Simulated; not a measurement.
# Si4Hf4Pt4, r2SCAN: a self-consistent calculation at fixed positions

Program: an electronic-structure code (development build), plane waves with its own PAW datasets. The cell matches entry 1522277 of the Crystallography Open Database, at 1.029 times its volume per atom.

## Input

Lengths are in Å, energies in eV and positions fractional. Keys for the starting density, mixing and convergence are left out.

```yaml
crystal:
  lattice:
    - [6.611976, 0.0, 0.0]
    - [0.0, 3.920339, 0.0]
    - [0.0, 0.0, 7.578178]
  atoms:
    - { symbol: Si, position: [0.7573, 0.25, 0.6223] }
    - { symbol: Si, position: [0.7427, 0.75, 0.1223] }
    - { symbol: Si, position: [0.2573, 0.25, 0.8777] }
    - { symbol: Si, position: [0.2427, 0.75, 0.3777] }
    - { symbol: Hf, position: [0.0257, 0.25, 0.1779] }
    - { symbol: Hf, position: [0.4743, 0.75, 0.6779] }
    - { symbol: Hf, position: [0.5257, 0.25, 0.3221] }
    - { symbol: Hf, position: [0.9743, 0.75, 0.8221] }
    - { symbol: Pt, position: [0.1448, 0.25, 0.5631] }
    - { symbol: Pt, position: [0.3552, 0.75, 0.0631] }
    - { symbol: Pt, position: [0.6448, 0.25, 0.9369] }
    - { symbol: Pt, position: [0.8552, 0.75, 0.4369] }
kpoints:
  mp_grid: { grid: [3, 5, 3], shift: [0.0, 0.0, 0.0] }
magnetization:
  spin_polarized: false
scf:
  occupations: { method: gaussian, width: 0.0105 }
  lower_state_search: "off"
hamiltonian:
  pseudopotentials: { kind: paw }
  xc: r2scan
basis:
  ecutwfc: 500
```

## Result

- Free energy: -115649.5108 eV per cell, -9637.4592 eV per atom (its zero depends on the PAW datasets)
- Energy extrapolated to zero smearing: -115649.5106 eV per cell
- Valence electrons: 192
- k-points at the start of the run: 12
- Spin: not polarised

Electrons near each atom are the smooth valence density's integral over a sphere (radii in Å: Si 1.40, Hf 1.40, Pt 1.40). The spheres may overlap, only waves up to 11 Å⁻¹ are summed, and the values aren't ionic charges.

| Atom | Electrons |
|---|---|
| Si 1 | 3.85 |
| Si 2 | 3.85 |
| Si 3 | 3.85 |
| Si 4 | 3.85 |
| Hf 5 | 23.96 |
| Hf 6 | 23.96 |
| Hf 7 | 23.96 |
| Hf 8 | 23.96 |
| Pt 9 | 17.26 |
| Pt 10 | 17.26 |
| Pt 11 | 17.26 |
| Pt 12 | 17.26 |

Long-wave Fourier components of the smooth valence density, as its integral over the cell times exp(-iG·r), in electrons:

| h k l | d, Å | Re | Im |
|---|---|---|---|
| 1 0 1 | 4.982 | 4.25 | 0.00 |
| 1 0 -1 | 4.982 | 4.25 | 0.00 |
| 0 0 2 | 3.789 | -12.1 | 0.00 |
| 0 1 1 | 3.482 | -44.9 | 0.00 |
| 0 1 -1 | 3.482 | 44.9 | 0.00 |
| 2 0 0 | 3.306 | 52.8 | 0.00 |
| 1 0 2 | 3.288 | -30.3 | 0.00 |
| 1 0 -2 | 3.288 | 30.3 | 0.00 |
| 1 1 1 | 3.081 | 24.2 | 0.00 |
| 1 1 -1 | 3.081 | 24.2 | 0.00 |
| 1 -1 1 | 3.081 | -24.2 | 0.00 |
| 1 -1 -1 | 3.081 | -24.2 | 0.00 |
| 2 0 1 | 3.030 | -3.70 | 0.00 |
| 2 0 -1 | 3.030 | 3.70 | 0.00 |

This state isn't known to be the ground state.
